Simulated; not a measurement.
# PdRuO2, r2SCAN with spin-orbit coupling: a self-consistent calculation at fixed positions

Program: an electronic-structure code (development build), plane waves with its own PAW datasets. The cell is a known structure type with other elements put in, then strained and with its atoms displaced. It was generated, and needn't be a real material.

## Input

Lengths are in Å, energies in eV and positions fractional. Keys for the starting density, mixing and convergence are left out.

```yaml
crystal:
  lattice:
    - [1.440075, 2.619784, 0.056618]
    - [-1.370394, 2.579553, -0.017559]
    - [0.132168, -1.685871, 5.923834]
  atoms:
    - { symbol: Pd, position: [0.961307, 0.048989, 0.977893], spin: 1, spin_axis: [0.95616, 0.25815, 0.13823] }
    - { symbol: Ru, position: [0.432988, 0.590074, 0.487001], spin: 2, spin_axis: [0.95616, 0.25815, 0.13823] }
    - { symbol: O, position: [0.077696, 0.079893, 0.32256] }
    - { symbol: O, position: [0.851549, 0.919651, 0.637792] }
kpoints:
  mp_grid: { grid: [7, 7, 3], shift: [0.5, 0.5, 0.0] }
magnetization:
  noncollinear: true
  spin_orbit: true
scf:
  occupations: { method: fermi_dirac }
hamiltonian:
  pseudopotentials: { kind: paw_fr }
  xc: r2scan
basis:
  ecutwfc: 500
```

## Result

- Free energy: -13995.0766 eV per cell, -3498.7691 eV per atom (its zero depends on the PAW datasets)
- Energy extrapolated to zero smearing: -13995.0420 eV per cell
- Valence electrons: 46
- k-points at the start of the run: 147
- Spin: spinor wavefunctions
- Total spin moment of the cell: about (0.9, 0.2, 0.1) μB

Electrons near each atom are the smooth valence density's integral over a sphere (radii in Å: Pd 1.40, Ru 1.40, O 0.95). The spheres may overlap, only waves up to 11 Å⁻¹ are summed, and the values aren't ionic charges. The spin moments are the program's own, under a smooth weight round each atom that overlaps its neighbours', so an atom can show some of a neighbour's spin and they needn't add up to the total.

| Atom | Electrons | Spin moment (x, y, z), μB |
|---|---|---|
| Pd 1 | 17.37 | -0.09, -0.02, -0.01 |
| Ru 2 | 16.98 | 0.72, 0.20, 0.10 |
| O 3 | 6.03 | 0.28, 0.08, 0.04 |
| O 4 | 6.00 | 0.23, 0.06, 0.03 |

Long-wave Fourier components of the smooth valence density, as its integral over the cell times exp(-iG·r), in electrons:

| h k l | d, Å | Re | Im |
|---|---|---|---|
| 0 0 1 | 5.930 | -3.92 | 0.34 |
| 0 0 2 | 2.965 | 17.2 | 3.87 |
| 1 1 -1 | 2.566 | 6.46 | 0.30 |
| 1 1 0 | 2.504 | 20.4 | -1.19 |
| 1 0 0 | 2.492 | 7.89 | 0.38 |
| 0 1 0 | 2.407 | 9.08 | 1.26 |
| 0 1 -1 | 2.379 | 13.8 | -8.48 |
| 1 0 -1 | 2.372 | 17.2 | 3.55 |
| 1 1 -2 | 2.230 | 7.81 | -4.85 |
| 1 0 1 | 2.229 | 7.83 | 4.31 |
| 1 1 1 | 2.113 | -4.29 | -1.16 |
| 0 1 1 | 2.107 | 7.77 | -5.03 |
| 0 1 -2 | 2.051 | -2.94 | 1.01 |
| 1 0 -2 | 1.995 | -3.61 | -1.58 |

This state isn't known to be the ground state.
